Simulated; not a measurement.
# Sr2In4Ge4, r2SCAN: a self-consistent calculation at fixed positions

Program: an electronic-structure code (development build), plane waves with its own PAW datasets. The cell is a known structure type with other elements put in, at an estimated volume. It was generated, and needn't be a real material.

## Input

Lengths are in Å, energies in eV and positions fractional. Keys for the starting density, mixing and convergence are left out.

```yaml
crystal:
  lattice:
    - [2.043564, 3.539555, 0.0]
    - [-2.043564, 3.539555, 0.0]
    - [0.0, 0.0, 17.779927]
  atoms:
    - { symbol: Sr, position: [0.0, 0.0, 0.5] }
    - { symbol: Sr, position: [0.0, 0.0, 0.0] }
    - { symbol: In, position: [0.6667, 0.6666, 0.32753] }
    - { symbol: In, position: [0.3334, 0.3333, 0.82753] }
    - { symbol: In, position: [0.6667, 0.6666, 0.17247] }
    - { symbol: In, position: [0.3333, 0.3333, 0.67247] }
    - { symbol: Ge, position: [0.3333, 0.3334, 0.39116] }
    - { symbol: Ge, position: [0.6666, 0.6667, 0.89116] }
    - { symbol: Ge, position: [0.3333, 0.3334, 0.10884] }
    - { symbol: Ge, position: [0.6667, 0.6667, 0.60884] }
kpoints:
  mp_grid: { grid: [5, 5, 1], shift: [0.0, 0.0, 0.5] }
magnetization:
  spin_polarized: false
scf:
  occupations: { method: fermi_dirac }
  lower_state_search: "off"
hamiltonian:
  pseudopotentials: { kind: paw }
  xc: r2scan
basis:
  ecutwfc: 500
```

## Result

- Free energy: -46770.6435 eV per cell, -4677.0644 eV per atom (its zero depends on the PAW datasets)
- Energy extrapolated to zero smearing: -46770.5465 eV per cell
- Valence electrons: 128
- k-points at the start of the run: 9
- Spin: not polarised

Electrons near each atom are the smooth valence density's integral over a sphere (radii in Å: Sr 1.40, In 1.40, Ge 1.40). The spheres may overlap, only waves up to 11 Å⁻¹ are summed, and the values aren't ionic charges.

| Atom | Electrons |
|---|---|
| Sr 1 | 8.11 |
| Sr 2 | 8.11 |
| In 3 | 11.60 |
| In 4 | 11.60 |
| In 5 | 11.60 |
| In 6 | 11.60 |
| Ge 7 | 13.07 |
| Ge 8 | 13.07 |
| Ge 9 | 13.07 |
| Ge 10 | 13.07 |

Long-wave Fourier components of the smooth valence density, as its integral over the cell times exp(-iG·r), in electrons:

| h k l | d, Å | Re | Im |
|---|---|---|---|
| 0 0 2 | 8.890 | 1.44 | 0.00 |
| 0 0 4 | 4.445 | -43.9 | 0.00 |
| 0 1 0 | 3.540 | -27.5 | 0.00 |
| 1 0 0 | 3.540 | -27.5 | 0.00 |
| 1 1 0 | 3.540 | -27.5 | 0.00 |
| 0 1 1 | 3.471 | 2.95 | 0.02 |
| 0 1 -1 | 3.471 | -2.95 | -0.02 |
| 1 0 1 | 3.471 | 2.94 | -0.01 |
| 1 0 -1 | 3.471 | -2.95 | 0.01 |
| 1 1 1 | 3.471 | -2.94 | -0.01 |
| 1 1 -1 | 3.471 | 2.95 | 0.01 |
| 0 1 2 | 3.288 | 15.2 | 0.00 |
| 0 1 -2 | 3.288 | 15.2 | 0.00 |
| 1 0 2 | 3.288 | 15.2 | -0.01 |

This state isn't known to be the ground state.
